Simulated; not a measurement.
# Yb4Zn4Sn4, PBE: a self-consistent calculation at fixed positions

Program: an electronic-structure code (development build), plane waves with its own PAW datasets. The cell matches entry 1527807 of the Crystallography Open Database, at 1.023 times its volume per atom.

## Input

Lengths are in Å, energies in eV and positions fractional. Keys for the starting density, mixing and convergence are left out.

```yaml
crystal:
  lattice:
    - [4.68485033, 0.0, 0.0]
    - [-2.34242516, 4.05719728, 0.0]
    - [0.0, 0.0, 15.06730094]
  atoms:
    - { symbol: Yb, position: [0.0, 0.0, 0.125] }
    - { symbol: Yb, position: [0.0, 0.0, 0.625] }
    - { symbol: Yb, position: [0.0, 0.0, 0.375] }
    - { symbol: Yb, position: [0.0, 0.0, 0.875] }
    - { symbol: Zn, position: [0.3333, 0.6667, 0.03095] }
    - { symbol: Zn, position: [0.3333, 0.6667, 0.53095] }
    - { symbol: Zn, position: [0.6666, 0.3333, 0.28095] }
    - { symbol: Zn, position: [0.6666, 0.3333, 0.78095] }
    - { symbol: Sn, position: [0.3333, 0.6667, 0.2389] }
    - { symbol: Sn, position: [0.3333, 0.6667, 0.7389] }
    - { symbol: Sn, position: [0.6666, 0.3333, 0.4889] }
    - { symbol: Sn, position: [0.6666, 0.3333, 0.9889] }
kpoints:
  mp_grid: { grid: [5, 5, 2], shift: [0.0, 0.0, 0.5] }
magnetization:
  spin_polarized: true
scf:
  occupations: { method: fermi_dirac }
hamiltonian:
  pseudopotentials: { kind: paw }
  xc: pbe
basis:
  ecutwfc: 420
```

## Result

- Free energy: -92559.3755 eV per cell, -7713.2813 eV per atom (its zero depends on the PAW datasets)
- Energy extrapolated to zero smearing: -92559.2007 eV per cell
- Valence electrons: 200
- k-points at the start of the run: 15
- Spin: collinear, with every site's spin moment under 0.01 μB

Electrons near each atom are the smooth valence density's integral over a sphere (radii in Å: Yb 1.40, Zn 1.40, Sn 1.40). The spheres may overlap, only waves up to 11 Å⁻¹ are summed, and the values aren't ionic charges.

| Atom | Electrons |
|---|---|
| Yb 1 | 22.06 |
| Yb 2 | 22.06 |
| Yb 3 | 22.06 |
| Yb 4 | 22.06 |
| Zn 5 | 11.25 |
| Zn 6 | 11.25 |
| Zn 7 | 11.25 |
| Zn 8 | 11.25 |
| Sn 9 | 12.34 |
| Sn 10 | 12.34 |
| Sn 11 | 12.34 |
| Sn 12 | 12.34 |

Long-wave Fourier components of the smooth valence density, as its integral over the cell times exp(-iG·r), in electrons:

| h k l | d, Å | Re | Im |
|---|---|---|---|
| 1 0 0 | 4.057 | 36.3 | -0.01 |
| 1 -1 0 | 4.057 | 36.3 | -0.01 |
| 0 1 0 | 4.057 | 36.3 | 0.00 |
| 0 0 4 | 3.767 | -9.60 | -15.8 |
| 1 0 2 | 3.572 | -16.7 | 2.64 |
| 1 0 -2 | 3.572 | 16.7 | 2.65 |
| 1 -1 2 | 3.572 | 16.7 | -2.64 |
| 1 -1 -2 | 3.572 | -16.7 | -2.65 |
| 0 1 2 | 3.572 | 16.7 | -2.65 |
| 0 1 -2 | 3.572 | -16.7 | -2.65 |
| 1 0 4 | 2.760 | -88.3 | 7.07 |
| 1 0 -4 | 2.760 | -88.2 | -7.09 |
| 1 -1 4 | 2.760 | -88.3 | 7.07 |
| 1 -1 -4 | 2.760 | -88.2 | -7.09 |

This state isn't known to be the ground state.
